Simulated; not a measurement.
# HgBr4SnRb2, PBE: a self-consistent calculation at fixed positions

Program: an electronic-structure code (development build), plane waves with its own PAW datasets. The cell is a known structure type with other elements put in, at an estimated volume. It was generated, and needn't be a real material.

## Input

Lengths are in Å, energies in eV and positions fractional. Keys for the starting density, mixing and convergence are left out.

```yaml
crystal:
  lattice:
    - [-4.279997, 4.279997, 3.5901]
    - [4.279997, -4.279997, 3.5901]
    - [4.279997, 4.279997, -3.5901]
  atoms:
    - { symbol: Hg, position: [0.0, 0.0, 0.0] }
    - { symbol: Br, position: [0.4297, 0.4297, 0.3422] }
    - { symbol: Br, position: [0.5703, 0.9125, 0.0] }
    - { symbol: Br, position: [0.0875, 0.0875, 0.6578] }
    - { symbol: Br, position: [0.9125, 0.5703, 0.0] }
    - { symbol: Sn, position: [0.5, 0.5, 0.0] }
    - { symbol: Rb, position: [0.0, 0.5, 0.5] }
    - { symbol: Rb, position: [0.5, 0.0, 0.5] }
kpoints:
  mp_grid: { grid: [3, 3, 3], shift: [0.5, 0.5, 0.5] }
magnetization:
  spin_polarized: false
scf:
  occupations: { method: fermi_dirac }
  lower_state_search: "off"
hamiltonian:
  pseudopotentials: { kind: paw }
  xc: pbe
basis:
  ecutwfc: 420
```

## Result

- Free energy: -37510.6545 eV per cell, -4688.8318 eV per atom (its zero depends on the PAW datasets)
- Energy extrapolated to zero smearing: -37510.6439 eV per cell
- Valence electrons: 80
- k-points at the start of the run: 6
- Spin: not polarised

Electrons near each atom are the smooth valence density's integral over a sphere (radii in Å: Hg 1.40, Br 1.40, Sn 1.40, Rb 1.40). The spheres may overlap, only waves up to 11 Å⁻¹ are summed, and the values aren't ionic charges.

| Atom | Electrons |
|---|---|
| Hg 1 | 18.72 |
| Br 2 | 6.13 |
| Br 3 | 6.13 |
| Br 4 | 6.13 |
| Br 5 | 6.13 |
| Sn 6 | 12.15 |
| Rb 7 | 7.44 |
| Rb 8 | 7.44 |

Long-wave Fourier components of the smooth valence density, as its integral over the cell times exp(-iG·r), in electrons:

| h k l | d, Å | Re | Im |
|---|---|---|---|
| 0 0 1 | 6.053 | 20.6 | 0.00 |
| 1 -1 0 | 6.053 | 20.6 | 0.00 |
| 0 1 0 | 5.501 | 5.30 | 0.00 |
| 0 1 -1 | 5.501 | 5.30 | 0.00 |
| 1 0 0 | 5.501 | 5.30 | 0.00 |
| 1 0 -1 | 5.501 | 5.30 | 0.00 |
| 1 -1 1 | 4.280 | 27.4 | 0.00 |
| 1 -1 -1 | 4.280 | 27.4 | 0.00 |
| 1 1 -1 | 3.590 | 18.7 | 0.00 |
| 0 1 1 | 3.378 | 5.07 | 10.3 |
| 0 1 -2 | 3.378 | 5.07 | 10.3 |
| 1 0 1 | 3.378 | 5.07 | 10.3 |
| 1 0 -2 | 3.378 | 5.07 | 10.3 |
| 1 -2 0 | 3.378 | 5.07 | 10.3 |

This state isn't known to be the ground state.
